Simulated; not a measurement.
# Sb2ErMg2F6FeNb, PBE: a self-consistent calculation at fixed positions

Program: an electronic-structure code (development build), plane waves with its own PAW datasets. The cell is a stack of two films. It was generated, and needn't be a real material.

## Input

Lengths are in Å, energies in eV and positions fractional. Keys for the starting density, mixing and convergence are left out.

```yaml
crystal:
  lattice:
    - [4.964562, -0.023083, 0.026856]
    - [-1.189569, 8.000114, 0.034208]
    - [0.038626, 0.035699, 6.852548]
  atoms:
    - { symbol: Sb, position: [0.79902, 0.375903, 0.187822] }
    - { symbol: Sb, position: [0.100773, 0.916993, 0.266173] }
    - { symbol: Er, position: [0.477118, 0.647369, 0.245846] }
    - { symbol: Mg, position: [0.687355, 0.074023, 0.367753] }
    - { symbol: Mg, position: [0.272935, 0.224265, 0.098816] }
    - { symbol: F, position: [0.729401, 0.445701, 0.667801] }
    - { symbol: F, position: [0.190221, 0.524618, 0.723739] }
    - { symbol: F, position: [0.816267, 0.702588, 0.880095] }
    - { symbol: F, position: [0.600942, 0.037196, 0.696171] }
    - { symbol: F, position: [0.131558, 0.946926, 0.635842] }
    - { symbol: F, position: [0.997481, 0.236207, 0.887743] }
    - { symbol: Fe, position: [0.895762, 0.969054, 0.881584] }
    - { symbol: Nb, position: [0.917874, 0.467192, 0.874596] }
kpoints:
  mp_grid: { grid: [4, 3, 3], shift: [0.5, 0.0, 0.5] }
magnetization:
  spin_polarized: false
scf:
  occupations: { method: fermi_dirac }
  lower_state_search: "off"
hamiltonian:
  pseudopotentials: { kind: paw }
  xc: pbe
basis:
  ecutwfc: 420
```

## Result

- Free energy: -42782.9563 eV per cell, -3290.9966 eV per atom (its zero depends on the PAW datasets)
- Energy extrapolated to zero smearing: -42782.5197 eV per cell
- Valence electrons: 143
- k-points at the start of the run: 18
- Spin: not polarised

Electrons near each atom are the smooth valence density's integral over a sphere (radii in Å: Sb 1.40, Er 1.40, Mg 1.40, F 0.96, Fe 1.40, Nb 1.40). The spheres may overlap, only waves up to 11 Å⁻¹ are summed, and the values aren't ionic charges.

| Atom | Electrons |
|---|---|
| Sb 1 | 13.67 |
| Sb 2 | 13.20 |
| Er 3 | 19.94 |
| Mg 4 | 8.90 |
| Mg 5 | 9.11 |
| F 6 | 6.86 |
| F 7 | 6.87 |
| F 8 | 6.70 |
| F 9 | 6.64 |
| F 10 | 6.62 |
| F 11 | 6.80 |
| Fe 12 | 15.26 |
| Nb 13 | 13.22 |

Long-wave Fourier components of the smooth valence density, as its integral over the cell times exp(-iG·r), in electrons:

| h k l | d, Å | Re | Im |
|---|---|---|---|
| 0 1 0 | 7.994 | 1.95 | -0.16 |
| 0 0 1 | 6.852 | 23.2 | -6.78 |
| 0 1 1 | 5.229 | -3.33 | -4.79 |
| 0 1 -1 | 5.176 | -14.0 | -10.5 |
| 1 0 0 | 4.907 | 20.0 | 19.8 |
| 1 -1 0 | 4.497 | 5.10 | 3.37 |
| 1 0 1 | 4.013 | 9.07 | 31.5 |
| 0 2 0 | 3.997 | 28.0 | 2.38 |
| 1 0 -1 | 3.966 | 29.3 | -19.5 |
| 1 1 0 | 3.925 | 19.9 | -14.0 |
| 1 -1 1 | 3.769 | 15.4 | -2.38 |
| 1 -1 -1 | 3.750 | 12.5 | 8.66 |
| 0 2 1 | 3.468 | -18.9 | 27.7 |
| 0 2 -1 | 3.437 | -4.27 | -19.3 |

This state isn't known to be the ground state.
